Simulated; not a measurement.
# N2Rh4, PBE with spin-orbit coupling: a self-consistent calculation at fixed positions

Program: an electronic-structure code (development build), plane waves with its own PAW datasets. The cell is a known structure type with other elements put in, then strained and with its atoms displaced. It was generated, and needn't be a real material.

## Input

Lengths are in Å, energies in eV and positions fractional. Keys for the starting density, mixing and convergence are left out.

```yaml
crystal:
  lattice:
    - [2.759448, -0.019638, 0.004827]
    - [-0.034011, 4.618032, 0.014942]
    - [0.007713, 0.013786, 4.298031]
  atoms:
    - { symbol: "N", position: [0.978992, 0.99074, 0.008125] }
    - { symbol: "N", position: [0.520154, 0.500631, 0.49939] }
    - { symbol: Rh, position: [0.024652, 0.338896, 0.25536], spin: 1, spin_axis: [0.00179, 0.00321, 0.99999] }
    - { symbol: Rh, position: [0.562574, 0.137401, 0.738946], spin: 1, spin_axis: [0.00179, 0.00321, 0.99999] }
    - { symbol: Rh, position: [0.050622, 0.636874, 0.765671], spin: 1, spin_axis: [0.00179, 0.00321, 0.99999] }
    - { symbol: Rh, position: [0.486556, 0.841374, 0.237385], spin: 1, spin_axis: [0.00179, 0.00321, 0.99999] }
kpoints:
  mp_grid: { grid: [6, 4, 4], shift: [0.5, 0.5, 0.5] }
magnetization:
  noncollinear: true
  spin_orbit: true
scf:
  occupations: { method: cold, width: 0.0359 }
hamiltonian:
  pseudopotentials: { kind: paw_fr }
  xc: pbe
basis:
  ecutwfc: 420
```

## Result

- Free energy: -26378.2929 eV per cell, -4396.3822 eV per atom (its zero depends on the PAW datasets)
- Energy extrapolated to zero smearing: -26378.2929 eV per cell
- Valence electrons: 78
- k-points at the start of the run: 96
- Spin: spinor wavefunctions, with every site's spin moment under 0.01 μB

Electrons near each atom are the smooth valence density's integral over a sphere (radii in Å: N 1.02, Rh 1.40). The spheres may overlap, only waves up to 11 Å⁻¹ are summed, and the values aren't ionic charges.

| Atom | Electrons |
|---|---|
| N 1 | 5.77 |
| N 2 | 5.61 |
| Rh 3 | 17.60 |
| Rh 4 | 17.57 |
| Rh 5 | 17.56 |
| Rh 6 | 17.81 |

Long-wave Fourier components of the smooth valence density, as its integral over the cell times exp(-iG·r), in electrons:

| h k l | d, Å | Re | Im |
|---|---|---|---|
| 0 1 0 | 4.618 | 0.13 | 0.09 |
| 0 0 1 | 4.298 | 0.99 | -0.23 |
| 0 1 1 | 3.156 | 6.03 | 2.37 |
| 0 1 -1 | 3.136 | 6.16 | 2.95 |
| 1 0 0 | 2.759 | 0.18 | -0.87 |
| 1 -1 0 | 2.384 | -18.2 | 6.24 |
| 1 1 0 | 2.354 | -10.1 | 2.12 |
| 1 0 1 | 2.326 | 2.86 | -0.36 |
| 1 0 -1 | 2.318 | 7.94 | -0.64 |
| 0 2 0 | 2.309 | -4.32 | -1.09 |
| 0 0 2 | 2.149 | -24.9 | -0.48 |
| 1 -1 -1 | 2.085 | -19.5 | 5.95 |
| 1 -1 1 | 2.084 | 18.7 | -4.91 |
| 1 1 1 | 2.070 | -25.0 | 3.57 |

This state isn't known to be the ground state.
